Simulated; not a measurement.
# CaAu2Ge2, r2SCAN with spin-orbit coupling: a self-consistent calculation at fixed positions

Program: an electronic-structure code (development build), plane waves with its own PAW datasets. The cell is strained, with displaced atoms. It was generated, and needn't be a real material.

## Input

Lengths are in Å, energies in eV and positions fractional. Keys for the starting density, mixing and convergence are left out.

```yaml
crystal:
  lattice:
    - [0.041516, 4.338146, 0.035386]
    - [4.392452, 0.041516, -0.064764]
    - [2.291763, 2.148974, -5.163889]
  atoms:
    - { symbol: Ca, position: [0.028501, 0.003923, 0.020894] }
    - { symbol: Au, position: [0.77609, 0.228566, 0.503826] }
    - { symbol: Au, position: [0.259835, 0.7757, 0.491406] }
    - { symbol: Ge, position: [0.397743, 0.370868, 0.230846] }
    - { symbol: Ge, position: [0.608255, 0.612766, 0.745614] }
kpoints:
  mp_grid: { grid: [5, 5, 4], shift: [0.5, 0.5, 0.5] }
magnetization:
  noncollinear: true
  spin_orbit: true
scf:
  occupations: { method: fermi_dirac }
hamiltonian:
  pseudopotentials: { kind: paw_fr }
  xc: r2scan
basis:
  ecutwfc: 500
```

## Result

- Free energy: -36700.5051 eV per cell, -7340.1010 eV per atom (its zero depends on the PAW datasets)
- Energy extrapolated to zero smearing: -36700.4787 eV per cell
- Valence electrons: 76
- k-points at the start of the run: 50
- Spin: spinor wavefunctions, with every site's spin moment under 0.01 μB

Electrons near each atom are the smooth valence density's integral over a sphere (radii in Å: Ca 1.40, Au 1.40, Ge 1.40). The spheres may overlap, only waves up to 11 Å⁻¹ are summed, and the values aren't ionic charges.

| Atom | Electrons |
|---|---|
| Ca 1 | 8.39 |
| Au 2 | 18.08 |
| Au 3 | 18.07 |
| Ge 4 | 13.24 |
| Ge 5 | 13.28 |

Long-wave Fourier components of the smooth valence density, as its integral over the cell times exp(-iG·r), in electrons:

| h k l | d, Å | Re | Im |
|---|---|---|---|
| 0 0 1 | 5.147 | -23.0 | -1.42 |
| 0 1 1 | 4.082 | -12.4 | -3.11 |
| 1 0 0 | 4.021 | -9.39 | -1.06 |
| 0 1 0 | 3.996 | -5.06 | -1.06 |
| 1 0 1 | 3.974 | -10.5 | -2.63 |
| 1 1 1 | 3.116 | 0.89 | 2.90 |
| 1 -1 0 | 3.056 | 1.69 | 0.09 |
| 0 1 2 | 2.743 | 18.2 | 0.93 |
| 1 0 -1 | 2.713 | 15.2 | -1.18 |
| 1 1 2 | 2.676 | 24.3 | -4.48 |
| 1 0 2 | 2.670 | 20.2 | -0.69 |
| 0 1 -1 | 2.666 | 12.8 | 0.38 |
| 1 -1 -1 | 2.666 | 28.0 | -2.85 |
| 1 1 0 | 2.655 | 28.1 | -3.55 |

This state isn't known to be the ground state.
